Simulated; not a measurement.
# Cu2La2S4, r2SCAN: a self-consistent calculation at fixed positions

Program: an electronic-structure code (development build), plane waves with its own PAW datasets. The cell is a known structure type with other elements put in, at an estimated volume. It was generated, and needn't be a real material.

## Input

Lengths are in Å, energies in eV and positions fractional. Keys for the starting density, mixing and convergence are left out.

```yaml
crystal:
  lattice:
    - [0.0, 5.792667, 0.0]
    - [5.792667, 0.0, 0.0]
    - [2.896334, 2.896334, -5.68329]
  atoms:
    - { symbol: Cu, position: [0.0, 0.0, 0.0] }
    - { symbol: Cu, position: [0.75, 0.25, 0.5] }
    - { symbol: La, position: [0.5, 0.5, 0.0] }
    - { symbol: La, position: [0.25, 0.75, 0.5] }
    - { symbol: S, position: [0.375, 0.37562, 0.75] }
    - { symbol: S, position: [0.62438, 0.125, 0.25] }
    - { symbol: S, position: [0.875, 0.87438, 0.75] }
    - { symbol: S, position: [0.12562, 0.625, 0.25] }
kpoints:
  mp_grid: { grid: [4, 4, 3], shift: [0.5, 0.5, 0.0] }
magnetization:
  spin_polarized: false
scf:
  occupations: { method: fermi_dirac }
  lower_state_search: "off"
hamiltonian:
  pseudopotentials: { kind: paw }
  xc: r2scan
basis:
  ecutwfc: 500
```

## Result

- Free energy: -29422.7051 eV per cell, -3677.8381 eV per atom (its zero depends on the PAW datasets)
- Energy extrapolated to zero smearing: -29422.7051 eV per cell
- Valence electrons: 84
- k-points at the start of the run: 16
- Spin: not polarised

Electrons near each atom are the smooth valence density's integral over a sphere (radii in Å: Cu 1.40, La 1.40, S 1.32). The spheres may overlap, only waves up to 11 Å⁻¹ are summed, and the values aren't ionic charges.

| Atom | Electrons |
|---|---|
| Cu 1 | 18.26 |
| Cu 2 | 18.26 |
| La 3 | 8.59 |
| La 4 | 8.59 |
| S 5 | 5.62 |
| S 6 | 5.62 |
| S 7 | 5.62 |
| S 8 | 5.62 |

Long-wave Fourier components of the smooth valence density, as its integral over the cell times exp(-iG·r), in electrons:

| h k l | d, Å | Re | Im |
|---|---|---|---|
| 0 1 0 | 5.161 | 9.67 | -9.67 |
| 0 1 1 | 5.161 | 9.67 | 9.67 |
| 1 0 0 | 5.161 | 9.67 | 9.67 |
| 1 0 1 | 5.161 | 9.67 | -9.67 |
| 1 -1 1 | 3.323 | 39.9 | 12.8 |
| 1 -1 -1 | 3.323 | 39.9 | -12.8 |
| 1 1 0 | 3.323 | 39.9 | 12.8 |
| 1 1 2 | 3.323 | 39.9 | -12.8 |
| 0 1 2 | 3.171 | 10.5 | -10.5 |
| 1 0 2 | 3.171 | 10.5 | 10.5 |
| 0 1 -1 | 3.171 | 10.5 | 10.5 |
| 1 0 -1 | 3.171 | 10.5 | -10.5 |
| 0 2 1 | 2.896 | 26.3 | 0.00 |
| 2 0 1 | 2.896 | 26.3 | 0.00 |

This state isn't known to be the ground state.
